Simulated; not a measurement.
# Yb2Fe4, r2SCAN: a self-consistent calculation at fixed positions

Program: an electronic-structure code (development build), plane waves with its own PAW datasets. The cell matches entry 1523019 of the Crystallography Open Database, at 1.021 times its volume per atom.

## Input

Lengths are in Å, energies in eV and positions fractional. Keys for the starting density, mixing and convergence are left out.

```yaml
crystal:
  lattice:
    - [0.0, 3.64020284, 3.64020284]
    - [3.64020284, 0.0, 3.64020284]
    - [3.64020284, 3.64020284, 0.0]
  atoms:
    - { symbol: Yb, position: [0.0, 0.0, 0.0] }
    - { symbol: Yb, position: [0.25, 0.25, 0.25] }
    - { symbol: Fe, position: [0.625, 0.625, 0.625] }
    - { symbol: Fe, position: [0.125, 0.625, 0.625] }
    - { symbol: Fe, position: [0.625, 0.625, 0.125] }
    - { symbol: Fe, position: [0.625, 0.125, 0.625] }
kpoints:
  mp_grid: { grid: [4, 4, 4], shift: [0.0, 0.0, 0.0] }
magnetization:
  spin_polarized: true
scf:
  occupations: { method: gaussian, width: 0.0366 }
hamiltonian:
  pseudopotentials: { kind: paw }
  xc: r2scan
basis:
  ecutwfc: 500
```

## Result

- Free energy: -45554.3665 eV per cell, -7592.3944 eV per atom (its zero depends on the PAW datasets)
- Energy extrapolated to zero smearing: -45554.3638 eV per cell
- Valence electrons: 112
- k-points at the start of the run: 36 (the crystal's symmetry wasn't imposed)
- Spin: collinear
- Total spin moment of the cell: about 9.7 μB

Electrons near each atom are the smooth valence density's integral over a sphere (radii in Å: Yb 1.40, Fe 1.40). The spheres may overlap, only waves up to 11 Å⁻¹ are summed, and the values aren't ionic charges. The spin moments are the program's own, from other spheres that don't overlap.

| Atom | Electrons | Spin moment, μB |
|---|---|---|
| Yb 1 | 22.21 | 0.17 |
| Yb 2 | 22.21 | 0.17 |
| Fe 3 | 15.70 | 2.62 |
| Fe 4 | 15.70 | 2.62 |
| Fe 5 | 15.70 | 2.62 |
| Fe 6 | 15.70 | 2.62 |

Long-wave Fourier components of the smooth valence density, as its integral over the cell times exp(-iG·r), in electrons:

| h k l | d, Å | Re | Im |
|---|---|---|---|
| 0 0 1 | 4.203 | 0.44 | -0.44 |
| 0 1 0 | 4.203 | 0.44 | -0.44 |
| 1 0 0 | 4.203 | 0.44 | -0.44 |
| 1 1 1 | 4.203 | 0.44 | 0.44 |
| 0 1 -1 | 2.574 | 29.7 | 0.00 |
| 1 0 -1 | 2.574 | 29.7 | 0.00 |
| 1 1 2 | 2.574 | 29.7 | 0.00 |
| 1 2 1 | 2.574 | 29.7 | 0.00 |
| 1 -1 0 | 2.574 | 29.7 | 0.00 |
| 2 1 1 | 2.574 | 29.7 | 0.00 |
| 0 1 2 | 2.195 | 25.9 | 25.9 |
| 0 2 1 | 2.195 | 25.9 | 25.9 |
| 1 0 2 | 2.195 | 25.9 | 25.9 |
| 1 1 -1 | 2.195 | 25.9 | -25.9 |

This state isn't known to be the ground state.
